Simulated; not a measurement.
# InO2Ca2Cl2, a composed functional: a self-consistent calculation at fixed positions

Program: an electronic-structure code (development build), plane waves with its own PAW datasets. The cell is a known structure type with other elements put in, at an estimated volume. It was generated, and needn't be a real material.

## Input

Lengths are in Å, energies in eV and positions fractional. Keys for the starting density, mixing and convergence are left out.

```yaml
crystal:
  lattice:
    - [0.0, 3.998944, 0.0]
    - [3.998944, 0.0, 0.0]
    - [1.999472, 1.999472, -7.74498]
  atoms:
    - { symbol: In, position: [0.0, 0.0, 0.0] }
    - { symbol: O, position: [0.5, 0.0, 0.0] }
    - { symbol: O, position: [0.0, 0.5, 0.0] }
    - { symbol: Ca, position: [0.3957, 0.3957, 0.2086] }
    - { symbol: Ca, position: [0.6043, 0.6043, 0.7914] }
    - { symbol: Cl, position: [0.1826, 0.1826, 0.6348] }
    - { symbol: Cl, position: [0.8174, 0.8174, 0.3652] }
kpoints:
  mp_grid: { grid: [5, 5, 3], shift: [0.5, 0.5, 0.5] }
magnetization:
  spin_polarized: false
scf:
  occupations: { method: cold, width: 0.1012 }
  lower_state_search: "off"
hamiltonian:
  pseudopotentials: { kind: paw }
  xc: { exchange: rpbe, correlation: none }
basis:
  ecutwfc: 420
```

## Result

- Free energy: -12391.3116 eV per cell, -1770.1874 eV per atom (its zero depends on the PAW datasets)
- Energy extrapolated to zero smearing: -12391.3084 eV per cell
- Valence electrons: 59
- k-points at the start of the run: 24
- Spin: not polarised

Electrons near each atom are the smooth valence density's integral over a sphere (radii in Å: In 1.40, O 0.95, Ca 1.40, Cl 1.28). The spheres may overlap, only waves up to 11 Å⁻¹ are summed, and the values aren't ionic charges.

| Atom | Electrons |
|---|---|
| In 1 | 12.22 |
| O 2 | 5.80 |
| O 3 | 5.80 |
| Ca 4 | 8.44 |
| Ca 5 | 8.44 |
| Cl 6 | 6.26 |
| Cl 7 | 6.26 |

Long-wave Fourier components of the smooth valence density, as its integral over the cell times exp(-iG·r), in electrons:

| h k l | d, Å | Re | Im |
|---|---|---|---|
| 0 0 1 | 7.745 | 19.5 | 0.00 |
| 0 0 2 | 3.873 | 6.64 | 0.00 |
| 0 1 0 | 3.872 | 2.26 | 0.00 |
| 0 1 1 | 3.872 | 2.26 | 0.00 |
| 1 0 0 | 3.872 | 2.26 | 0.00 |
| 1 0 1 | 3.872 | 2.26 | 0.00 |
| 0 1 2 | 3.162 | 5.03 | 0.00 |
| 0 1 -1 | 3.162 | 5.03 | 0.00 |
| 1 0 2 | 3.162 | 5.03 | 0.00 |
| 1 0 -1 | 3.162 | 5.03 | 0.00 |
| 1 1 1 | 2.828 | 15.6 | 0.00 |
| 1 -1 0 | 2.828 | 15.6 | 0.00 |
| 1 1 0 | 2.656 | -2.84 | 0.00 |
| 1 1 2 | 2.656 | -2.84 | 0.00 |

This state isn't known to be the ground state.
